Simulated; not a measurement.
# K2PtSe2, r2SCAN: a self-consistent calculation at fixed positions

Program: an electronic-structure code (development build), plane waves with its own PAW datasets. The cell is a known structure type with other elements put in, then strained and with its atoms displaced. It was generated, and needn't be a real material.

## Input

Lengths are in Å, energies in eV and positions fractional. Keys for the starting density, mixing and convergence are left out.

```yaml
crystal:
  lattice:
    - [-0.173389, -0.004671, 3.634966]
    - [4.797051, -3.752367, 1.595814]
    - [4.940583, 3.712852, -2.048365]
  atoms:
    - { symbol: K, position: [0.399065, 0.721623, 0.677306] }
    - { symbol: K, position: [0.467418, 0.267459, 0.276417] }
    - { symbol: Pt, position: [0.023312, 0.024713, 0.970666] }
    - { symbol: Se, position: [0.746662, 0.711505, 0.273589] }
    - { symbol: Se, position: [0.376077, 0.188603, 0.747527] }
kpoints:
  mp_grid: { grid: [6, 3, 3], shift: [0.0, 0.0, 0.5] }
magnetization:
  spin_polarized: false
scf:
  occupations: { method: gaussian, width: 0.0117 }
  lower_state_search: "off"
hamiltonian:
  pseudopotentials: { kind: paw }
  xc: r2scan
basis:
  ecutwfc: 500
```

## Result

- Free energy: -26581.4169 eV per cell, -5316.2834 eV per atom (its zero depends on the PAW datasets)
- Energy extrapolated to zero smearing: -26581.4169 eV per cell
- Valence electrons: 68
- k-points at the start of the run: 28
- Spin: not polarised

Electrons near each atom are the smooth valence density's integral over a sphere (radii in Å: K 1.40, Pt 1.40, Se 1.40). The spheres may overlap, only waves up to 11 Å⁻¹ are summed, and the values aren't ionic charges.

| Atom | Electrons |
|---|---|
| K 1 | 7.90 |
| K 2 | 7.88 |
| Pt 3 | 17.12 |
| Se 4 | 14.99 |
| Se 5 | 15.44 |

Long-wave Fourier components of the smooth valence density, as the integral over the cell of the density times exp(-iG·r), in electrons:

| h k l | d, Å | Re | Im |
|---|---|---|---|
| 0 1 0 | 5.938 | 15.3 | -1.73 |
| 0 0 1 | 5.891 | 8.53 | 2.26 |
| 0 1 1 | 4.852 | 28.7 | 4.80 |
| 0 1 -1 | 3.730 | 0.76 | -14.9 |
| 1 0 -1 | 3.504 | -7.36 | 2.96 |
| 1 1 0 | 3.294 | -7.09 | -0.28 |
| 1 1 -1 | 3.263 | 9.43 | -8.89 |
| 1 0 0 | 3.255 | -6.46 | -2.62 |
| 0 2 1 | 2.977 | 20.1 | 2.42 |
| 0 2 0 | 2.969 | -16.7 | -16.6 |
| 0 1 2 | 2.959 | 12.0 | 3.59 |
| 0 0 2 | 2.946 | -18.9 | 4.41 |
| 1 -1 -1 | 2.821 | 10.2 | 6.96 |
| 1 0 -2 | 2.815 | 28.6 | -6.75 |

This state isn't known to be the ground state.
